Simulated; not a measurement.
# Li2SO2, r2SCAN: a self-consistent calculation at fixed positions

Program: an electronic-structure code (development build), plane waves with its own PAW datasets. The cell is a known structure type with other elements put in, at an estimated volume. It was generated, and needn't be a real material.

## Input

Lengths are in Å, energies in eV and positions fractional. Keys for the starting density, mixing and convergence are left out.

```yaml
crystal:
  lattice:
    - [1.717503, 2.974802, 0.0]
    - [-1.717503, 2.974802, 0.0]
    - [0.0, 0.0, 5.938442]
  atoms:
    - { symbol: Li, position: [0.3333, 0.3334, 0.29] }
    - { symbol: Li, position: [0.6667, 0.6666, 0.71] }
    - { symbol: S, position: [0.0, 0.0, 0.0] }
    - { symbol: O, position: [0.3333, 0.3334, 0.64] }
    - { symbol: O, position: [0.6667, 0.6666, 0.36] }
kpoints:
  mp_grid: { grid: [6, 6, 3], shift: [0.0, 0.0, 0.5] }
magnetization:
  spin_polarized: false
scf:
  occupations: { method: fermi_dirac, width: 0.1428 }
  lower_state_search: "off"
hamiltonian:
  pseudopotentials: { kind: paw }
  xc: r2scan
basis:
  ecutwfc: 500
```

## Result

- Free energy: -2449.4515 eV per cell, -489.8903 eV per atom (its zero depends on the PAW datasets)
- Energy extrapolated to zero smearing: -2449.3043 eV per cell
- Valence electrons: 24
- k-points at the start of the run: 34
- Spin: not polarised

Electrons near each atom are the smooth valence density's integral over a sphere (radii in Å: Li 1.40, S 1.32, O 0.95). The spheres may overlap, only waves up to 11 Å⁻¹ are summed, and the values aren't ionic charges.

| Atom | Electrons |
|---|---|
| Li 1 | 3.35 |
| Li 2 | 3.35 |
| S 3 | 4.85 |
| O 4 | 5.36 |
| O 5 | 5.36 |

Long-wave Fourier components of the smooth valence density, as its integral over the cell times exp(-iG·r), in electrons:

| h k l | d, Å | Re | Im |
|---|---|---|---|
| 0 0 1 | 5.938 | -3.67 | 0.00 |
| 0 1 0 | 2.975 | -3.79 | 0.00 |
| 1 1 0 | 2.975 | -3.78 | 0.00 |
| 1 0 0 | 2.975 | -3.78 | 0.00 |
| 0 0 2 | 2.969 | -2.44 | 0.00 |
| 0 1 1 | 2.660 | 7.37 | 0.00 |
| 0 1 -1 | 2.660 | 2.47 | 0.00 |
| 1 1 1 | 2.660 | 2.47 | 0.00 |
| 1 1 -1 | 2.660 | 7.36 | 0.00 |
| 1 0 1 | 2.660 | 7.36 | 0.00 |
| 1 0 -1 | 2.660 | 2.47 | 0.00 |
| 0 1 2 | 2.102 | -1.07 | 0.00 |
| 0 1 -2 | 2.102 | 6.93 | 0.00 |
| 1 1 2 | 2.102 | 6.93 | 0.00 |

This state isn't known to be the ground state.
